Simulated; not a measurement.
# As6Te8, a composed functional: a self-consistent calculation at fixed positions

Program: an electronic-structure code (development build), plane waves with its own PAW datasets. The cell is a known structure type with other elements put in, at an estimated volume. It was generated, and needn't be a real material.

## Input

Lengths are in Å, energies in eV and positions fractional. Keys for the starting density, mixing and convergence are left out.

```yaml
crystal:
  lattice:
    - [0.0, 4.038567, 0.0]
    - [8.16873, -2.019283, 0.0]
    - [2.006083, 0.0, -10.801726]
  atoms:
    - { symbol: As, position: [0.06945, 0.1389, 0.73377] }
    - { symbol: As, position: [0.93055, 0.8611, 0.26623] }
    - { symbol: Te, position: [0.0, 0.0, 0.0] }
    - { symbol: As, position: [0.82122, 0.64244, 0.65173] }
    - { symbol: As, position: [0.17878, 0.35756, 0.34827] }
    - { symbol: Te, position: [0.0, 0.0, 0.5] }
    - { symbol: Te, position: [0.4382, 0.8764, 0.72691] }
    - { symbol: Te, position: [0.5618, 0.1236, 0.27309] }
    - { symbol: Te, position: [0.22512, 0.45024, 0.82253] }
    - { symbol: Te, position: [0.77488, 0.54976, 0.17747] }
    - { symbol: As, position: [0.35916, 0.71832, 0.98957] }
    - { symbol: As, position: [0.64084, 0.28168, 0.01043] }
    - { symbol: Te, position: [0.65796, 0.31592, 0.5556] }
    - { symbol: Te, position: [0.34204, 0.68408, 0.4444] }
kpoints:
  mp_grid: { grid: [5, 3, 2], shift: [0.5, 0.5, 0.5] }
magnetization:
  spin_polarized: false
scf:
  occupations: { method: fermi_dirac }
  lower_state_search: "off"
hamiltonian:
  pseudopotentials: { kind: paw }
  xc: { exchange: pbe, correlation: pbe }
basis:
  ecutwfc: 420
```

## Result

- Free energy: -84972.2805 eV per cell, -6069.4486 eV per atom (its zero depends on the PAW datasets)
- Energy extrapolated to zero smearing: -84972.1441 eV per cell
- Valence electrons: 218
- k-points at the start of the run: 15
- Spin: not polarised

Electrons near each atom are the smooth valence density's integral over a sphere (radii in Å: As 1.40, Te 1.40). The spheres may overlap, only waves up to 11 Å⁻¹ are summed, and the values aren't ionic charges.

| Atom | Electrons |
|---|---|
| As 1 | 13.82 |
| As 2 | 13.82 |
| Te 3 | 13.97 |
| As 4 | 13.77 |
| As 5 | 13.77 |
| Te 6 | 14.02 |
| Te 7 | 14.02 |
| Te 8 | 14.02 |
| Te 9 | 13.99 |
| Te 10 | 13.99 |
| As 11 | 13.70 |
| As 12 | 13.70 |
| Te 13 | 14.00 |
| Te 14 | 14.00 |

Long-wave Fourier components of the smooth valence density, as its integral over the cell times exp(-iG·r), in electrons:

| h k l | d, Å | Re | Im |
|---|---|---|---|
| 0 0 1 | 10.802 | -10.4 | 0.00 |
| 0 1 0 | 8.031 | 5.45 | 0.00 |
| 0 1 1 | 7.095 | -2.62 | 0.00 |
| 0 1 -1 | 5.946 | -0.09 | 0.00 |
| 0 0 2 | 5.401 | -3.00 | 0.00 |
| 0 1 2 | 4.917 | 7.13 | 0.00 |
| 0 1 -2 | 4.145 | -8.09 | 0.00 |
| 0 2 0 | 4.016 | -4.16 | 0.00 |
| 0 2 1 | 4.011 | 6.03 | 0.00 |
| 1 0 0 | 3.917 | 9.05 | 0.00 |
| 1 -1 0 | 3.917 | 9.05 | 0.00 |
| 1 0 1 | 3.736 | 9.29 | 0.00 |
| 1 -1 -1 | 3.736 | 9.29 | 0.00 |
| 1 0 -1 | 3.631 | -21.4 | 0.00 |

This state isn't known to be the ground state.
